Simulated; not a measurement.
# Sr2RuAu4, a composed functional: a self-consistent calculation at fixed positions

Program: an electronic-structure code (development build), plane waves with its own PAW datasets. The cell is a known structure type with other elements put in, at an estimated volume. It was generated, and needn't be a real material.

## Input

Lengths are in Å, energies in eV and positions fractional. Keys for the starting density, mixing and convergence are left out.

```yaml
crystal:
  lattice:
    - [0.0, 4.298679, 0.0]
    - [4.298679, 0.0, 0.0]
    - [2.14934, 2.14934, -7.052677]
  atoms:
    - { symbol: Sr, position: [0.3538, 0.3538, 0.2924] }
    - { symbol: Sr, position: [0.6462, 0.6462, 0.7076] }
    - { symbol: Ru, position: [0.0, 0.0, 0.0] }
    - { symbol: Au, position: [0.5, 0.0, 0.0] }
    - { symbol: Au, position: [0.0, 0.5, 0.0] }
    - { symbol: Au, position: [0.163, 0.163, 0.674] }
    - { symbol: Au, position: [0.837, 0.837, 0.326] }
kpoints:
  mp_grid: { grid: [5, 5, 3], shift: [0.0, 0.0, 0.0] }
magnetization:
  spin_polarized: false
scf:
  occupations: { method: methfessel_paxton, width: 0.148 }
  lower_state_search: "off"
hamiltonian:
  pseudopotentials: { kind: paw }
  xc: { exchange: { slater: 0.3, rpw86: 0.7 }, correlation: lyp }
basis:
  ecutwfc: 420
```

## Result

- Free energy: -65207.7895 eV per cell, -9315.3985 eV per atom (its zero depends on the PAW datasets)
- Energy extrapolated to zero smearing: -65207.7867 eV per cell
- Valence electrons: 112
- k-points at the start of the run: 24
- Spin: not polarised

Electrons near each atom are the smooth valence density's integral over a sphere (radii in Å: Sr 1.40, Ru 1.40, Au 1.40). The spheres may overlap, only waves up to 11 Å⁻¹ are summed, and the values aren't ionic charges.

| Atom | Electrons |
|---|---|
| Sr 1 | 8.31 |
| Sr 2 | 8.31 |
| Ru 3 | 17.51 |
| Au 4 | 18.87 |
| Au 5 | 18.87 |
| Au 6 | 18.22 |
| Au 7 | 18.22 |

Long-wave Fourier components of the smooth valence density, as its integral over the cell times exp(-iG·r), in electrons:

| h k l | d, Å | Re | Im |
|---|---|---|---|
| 0 0 1 | 7.053 | 28.7 | 0.00 |
| 0 1 0 | 4.112 | 19.5 | 0.00 |
| 0 1 1 | 4.112 | 19.5 | 0.00 |
| 1 0 0 | 4.112 | 19.5 | 0.00 |
| 1 0 1 | 4.112 | 19.5 | 0.00 |
| 0 0 2 | 3.526 | 12.8 | 0.00 |
| 0 1 -1 | 3.173 | -5.20 | 0.00 |
| 1 0 -1 | 3.173 | -5.20 | 0.00 |
| 0 1 2 | 3.173 | -5.19 | 0.00 |
| 1 0 2 | 3.173 | -5.19 | 0.00 |
| 1 -1 0 | 3.040 | 19.3 | 0.00 |
| 1 1 1 | 3.040 | 19.3 | 0.00 |
| 1 1 0 | 2.791 | -25.1 | 0.00 |
| 1 1 2 | 2.791 | -25.1 | 0.00 |

This state isn't known to be the ground state.
